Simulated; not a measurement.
# Si2Se2Zr2S, a composed functional: a self-consistent calculation at fixed positions

Program: an electronic-structure code (development build), plane waves with its own PAW datasets. The cell is a crystal's, with a point defect. It was generated, and needn't be a real material.

## Input

Lengths are in Å, energies in eV and positions fractional. Keys for the starting density, mixing and convergence are left out.

```yaml
crystal:
  lattice:
    - [3.897954, 0.022681, 0.085811]
    - [0.022681, 3.742569, 0.027488]
    - [0.197953, 0.063411, 8.709426]
  atoms:
    - { symbol: Si, position: [0.010757, 0.001417, 0.015633] }
    - { symbol: Si, position: [0.48411, 0.498268, 0.008166] }
    - { symbol: Se, position: [0.506502, 0.043253, 0.614838] }
    - { symbol: Se, position: [0.027884, 0.46168, 0.379674] }
    - { symbol: Zr, position: [0.482973, 0.995808, 0.256058] }
    - { symbol: Zr, position: [0.993851, 0.476787, 0.746079] }
    - { symbol: S, position: [0.03208, 0.975957, 0.496187] }
kpoints:
  mp_grid: { grid: [5, 5, 2], shift: [0.0, 0.0, 0.0] }
magnetization:
  spin_polarized: false
scf:
  occupations: { method: fermi_dirac }
  lower_state_search: "off"
hamiltonian:
  pseudopotentials: { kind: paw }
  xc: { exchange: r2scan, correlation: pbe }
total_charge: -2
basis:
  ecutwfc: 500
```

## Result

- Free energy: -21500.2097 eV per cell, -3071.4585 eV per atom (its zero depends on the PAW datasets)
- Energy extrapolated to zero smearing: -21500.1544 eV per cell
- Valence electrons: 72
- k-points at the start of the run: 26
- Spin: not polarised

Electrons near each atom are the smooth valence density's integral over a sphere (radii in Å: Si 1.40, Se 1.40, Zr 1.40, S 1.32). The spheres may overlap, only waves up to 11 Å⁻¹ are summed, and the values aren't ionic charges.

| Atom | Electrons |
|---|---|
| Si 1 | 3.49 |
| Si 2 | 3.47 |
| Se 3 | 15.76 |
| Se 4 | 15.92 |
| Zr 5 | 10.28 |
| Zr 6 | 10.15 |
| S 7 | 6.48 |

Long-wave Fourier components of the smooth valence density, as its integral over the cell times exp(-iG·r), in electrons:

| h k l | d, Å | Re | Im |
|---|---|---|---|
| 0 0 1 | 8.702 | -21.5 | -1.03 |
| 0 0 2 | 4.351 | -5.76 | -0.22 |
| 1 0 0 | 3.895 | 3.47 | -3.27 |
| 0 1 0 | 3.742 | 3.61 | -6.69 |
| 1 0 1 | 3.616 | -5.71 | -0.43 |
| 1 0 -1 | 3.497 | 0.12 | 3.76 |
| 0 1 1 | 3.456 | -2.12 | 5.54 |
| 0 1 -1 | 3.420 | -4.83 | 2.27 |
| 1 0 2 | 2.969 | 4.13 | 20.5 |
| 0 0 3 | 2.901 | 13.0 | 0.09 |
| 0 1 2 | 2.857 | 2.60 | -19.1 |
| 1 0 -2 | 2.840 | -0.80 | -20.5 |
| 0 1 -2 | 2.817 | 3.26 | 20.0 |
| 1 1 0 | 2.714 | -26.4 | 0.70 |

This state isn't known to be the ground state.
